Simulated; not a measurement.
# Ga3Mg3La3, PBE: a self-consistent calculation at fixed positions

Program: an electronic-structure code (development build), plane waves with its own PAW datasets. The cell is strained, with displaced atoms. It was generated, and needn't be a real material.

## Input

Lengths are in Å, energies in eV and positions fractional. Keys for the starting density, mixing and convergence are left out.

```yaml
crystal:
  lattice:
    - [7.582167, -0.014468, 0.024013]
    - [-3.803613, 6.474397, 0.033204]
    - [0.014518, 0.031562, 4.548705]
  atoms:
    - { symbol: Ga, position: [0.33489, 0.669745, 0.475524] }
    - { symbol: Ga, position: [0.666711, 0.321537, 0.495721] }
    - { symbol: Ga, position: [0.003514, 0.992749, 0.030717] }
    - { symbol: Mg, position: [0.249745, 0.999831, 0.457893] }
    - { symbol: Mg, position: [0.751761, 0.760079, 0.50186] }
    - { symbol: Mg, position: [0.987512, 0.224212, 0.496159] }
    - { symbol: La, position: [0.57427, 0.003735, 0.995875] }
    - { symbol: La, position: [0.380538, 0.414421, 0.001391] }
    - { symbol: La, position: [0.97785, 0.559223, 0.011554] }
kpoints:
  mp_grid: { grid: [3, 3, 4], shift: [0.0, 0.5, 0.5] }
magnetization:
  spin_polarized: false
scf:
  occupations: { method: fermi_dirac }
  lower_state_search: "off"
hamiltonian:
  pseudopotentials: { kind: paw }
  xc: pbe
basis:
  ecutwfc: 420
```

## Result

- Free energy: -35874.6717 eV per cell, -3986.0746 eV per atom (its zero depends on the PAW datasets)
- Energy extrapolated to zero smearing: -35874.6032 eV per cell
- Valence electrons: 102
- k-points at the start of the run: 18
- Spin: not polarised

Electrons near each atom are the smooth valence density's integral over a sphere (radii in Å: Ga 1.40, Mg 1.40, La 1.40). The spheres may overlap, only waves up to 11 Å⁻¹ are summed, and the values aren't ionic charges.

| Atom | Electrons |
|---|---|
| Ga 1 | 12.09 |
| Ga 2 | 12.09 |
| Ga 3 | 12.10 |
| Mg 4 | 8.99 |
| Mg 5 | 8.94 |
| Mg 6 | 8.98 |
| La 7 | 8.26 |
| La 8 | 8.23 |
| La 9 | 8.24 |

Long-wave Fourier components of the smooth valence density, as its integral over the cell times exp(-iG·r), in electrons:

| h k l | d, Å | Re | Im |
|---|---|---|---|
| 1 -1 0 | 6.552 | 2.01 | 1.35 |
| 1 0 0 | 6.530 | 3.54 | -0.30 |
| 0 1 0 | 6.467 | 5.24 | -1.13 |
| 0 0 1 | 4.548 | -15.4 | -6.79 |
| 2 -1 0 | 3.791 | 18.5 | 1.53 |
| 1 0 1 | 3.754 | 5.53 | -3.49 |
| 1 -2 0 | 3.754 | 17.1 | -7.68 |
| 0 1 1 | 3.745 | 6.75 | -2.81 |
| 1 1 0 | 3.741 | 16.0 | -4.91 |
| 1 -1 -1 | 3.739 | 9.14 | 0.00 |
| 1 -1 1 | 3.734 | 6.93 | -1.51 |
| 1 0 -1 | 3.710 | 12.1 | -0.07 |
| 0 1 -1 | 3.696 | 4.63 | 2.37 |
| 2 -2 0 | 3.276 | 3.44 | 3.49 |

This state isn't known to be the ground state.
